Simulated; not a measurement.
# Sn2Mg4, ωPBEh: a self-consistent calculation at fixed positions

Program: an electronic-structure code (development build), plane waves with its own PAW datasets. The cell matches entry 1538681 of the Crystallography Open Database, at 1.049 times its volume per atom.

## Input

Lengths are in Å, energies in eV and positions fractional. Keys for the starting density, mixing and convergence are left out.

```yaml
crystal:
  lattice:
    - [0.0, 3.43552891, 3.43552891]
    - [3.43552891, 0.0, 3.43552891]
    - [3.43552891, 3.43552891, 0.0]
  atoms:
    - { symbol: Sn, position: [0.0, 0.0, 0.0] }
    - { symbol: Sn, position: [0.25, 0.25, 0.25] }
    - { symbol: Mg, position: [0.625, 0.625, 0.625] }
    - { symbol: Mg, position: [0.125, 0.625, 0.625] }
    - { symbol: Mg, position: [0.625, 0.625, 0.125] }
    - { symbol: Mg, position: [0.625, 0.125, 0.625] }
kpoints:
  mp_grid: { grid: [3, 3, 3], shift: [0, 0, 0] }
magnetization:
  spin_polarized: false
scf:
  occupations: { method: fermi_dirac, width: 0.0136 }
hamiltonian:
  pseudopotentials: { kind: paw }
  xc: wpbeh
basis:
  ecutwfc: 420
```

## Result

The hybrid ran on the mesh above. Its free energy and density were then corrected to a 5×5×5 mesh, by adding the change that a PBE run showed between the two meshes.

- Free energy: -19739.7654 eV per cell, -3289.9609 eV per atom (its zero depends on the PAW datasets)
- Valence electrons: 68
- k-points at the start of the run: 4
- Spin: not polarised

Electrons near each atom are the smooth valence density's integral over a sphere (radii in Å: Sn 1.40, Mg 1.40). The spheres may overlap, only waves up to 11 Å⁻¹ are summed, and the values aren't ionic charges.

| Atom | Electrons |
|---|---|
| Sn 1 | 12.72 |
| Sn 2 | 12.72 |
| Mg 3 | 9.88 |
| Mg 4 | 9.88 |
| Mg 5 | 9.88 |
| Mg 6 | 9.88 |

Long-wave Fourier components of the smooth valence density, as its integral over the cell times exp(-iG·r), in electrons:

| h k l | d, Å | Re | Im |
|---|---|---|---|
| 0 0 1 | 3.967 | -1.35 | 1.35 |
| 0 1 0 | 3.967 | -1.35 | 1.35 |
| 1 0 0 | 3.967 | -1.35 | 1.35 |
| 1 1 1 | 3.967 | -1.35 | -1.35 |
| 0 1 -1 | 2.429 | 13.4 | 0.00 |
| 1 0 -1 | 2.429 | 13.4 | 0.00 |
| 1 1 2 | 2.429 | 13.4 | 0.00 |
| 1 -1 0 | 2.429 | 13.4 | 0.00 |
| 1 2 1 | 2.429 | 13.4 | 0.00 |
| 2 1 1 | 2.429 | 13.4 | 0.00 |
| 0 1 2 | 2.072 | 13.6 | 13.6 |
| 0 2 1 | 2.072 | 13.6 | 13.6 |
| 1 0 2 | 2.072 | 13.6 | 13.6 |
| 1 1 -1 | 2.072 | 13.6 | -13.6 |

This state isn't known to be the ground state.
